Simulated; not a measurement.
# Ni2F4, PBEsol: a self-consistent calculation at fixed positions

Program: an electronic-structure code (development build), plane waves with its own PAW datasets. The cell is a slab in vacuum. It was generated, and needn't be a real material.

## Input

Lengths are in Å, energies in eV and positions fractional. Keys for the starting density, mixing and convergence are left out.

```yaml
crystal:
  lattice:
    - [4.612922, 0.0, 0.0]
    - [-0.087235, -4.619186, 0.0]
    - [0.0, 0.0, 18.98879812]
  atoms:
    - { symbol: Ni, position: [0.98896, 0.006071, 0.44763233] }
    - { symbol: Ni, position: [0.524919, 0.436675, 0.53743368] }
    - { symbol: F, position: [0.355126, 0.314861, 0.45138528] }
    - { symbol: F, position: [0.843709, 0.19969, 0.55236767] }
    - { symbol: F, position: [0.677823, 0.751611, 0.45935457] }
    - { symbol: F, position: [0.166946, 0.743109, 0.54648303] }
kpoints:
  mp_grid: { grid: [4, 4, 1], shift: [0.0, 0.0, 0.0] }
magnetization:
  spin_polarized: false
scf:
  occupations: { method: cold, width: 0.021 }
  lower_state_search: "off"
hamiltonian:
  pseudopotentials: { kind: paw }
  xc: pbesol
efield:
  axis: 3
  dipole_correction: true
  amplitude: -0.052
basis:
  ecutwfc: 420
```

## Result

- Free energy: -14804.3561 eV per cell, -2467.3927 eV per atom (its zero depends on the PAW datasets)
- Energy extrapolated to zero smearing: -14804.3561 eV per cell
- Valence electrons: 64
- k-points at the start of the run: 10
- Spin: not polarised

Electrons near each atom are the smooth valence density's integral over a sphere (radii in Å: Ni 1.38, F 0.96). The spheres may overlap, only waves up to 11 Å⁻¹ are summed, and the values aren't ionic charges.

| Atom | Electrons |
|---|---|
| Ni 1 | 17.06 |
| Ni 2 | 17.31 |
| F 3 | 6.62 |
| F 4 | 6.60 |
| F 5 | 6.63 |
| F 6 | 6.54 |

Long-wave Fourier components of the smooth valence density, as its integral over the cell times exp(-iG·r), in electrons:

| h k l | d, Å | Re | Im |
|---|---|---|---|
| 0 0 1 | 18.989 | -60.8 | -1.15 |
| 0 0 2 | 9.494 | 51.9 | 2.00 |
| 0 0 3 | 6.330 | -38.6 | -2.31 |
| 0 0 4 | 4.747 | 22.9 | 1.95 |
| 0 1 0 | 4.619 | 0.48 | -5.66 |
| 1 0 0 | 4.612 | 0.21 | 3.91 |
| 0 1 1 | 4.488 | 1.09 | -1.56 |
| 0 1 -1 | 4.488 | -1.22 | 12.2 |
| 1 0 1 | 4.482 | -0.13 | -8.22 |
| 1 0 -1 | 4.482 | 0.61 | 0.69 |
| 0 1 2 | 4.154 | -3.30 | 8.61 |
| 0 1 -2 | 4.154 | 1.14 | -17.3 |
| 1 0 2 | 4.149 | -0.85 | 11.8 |
| 1 0 -2 | 4.149 | -2.15 | -5.09 |

This state isn't known to be the ground state.
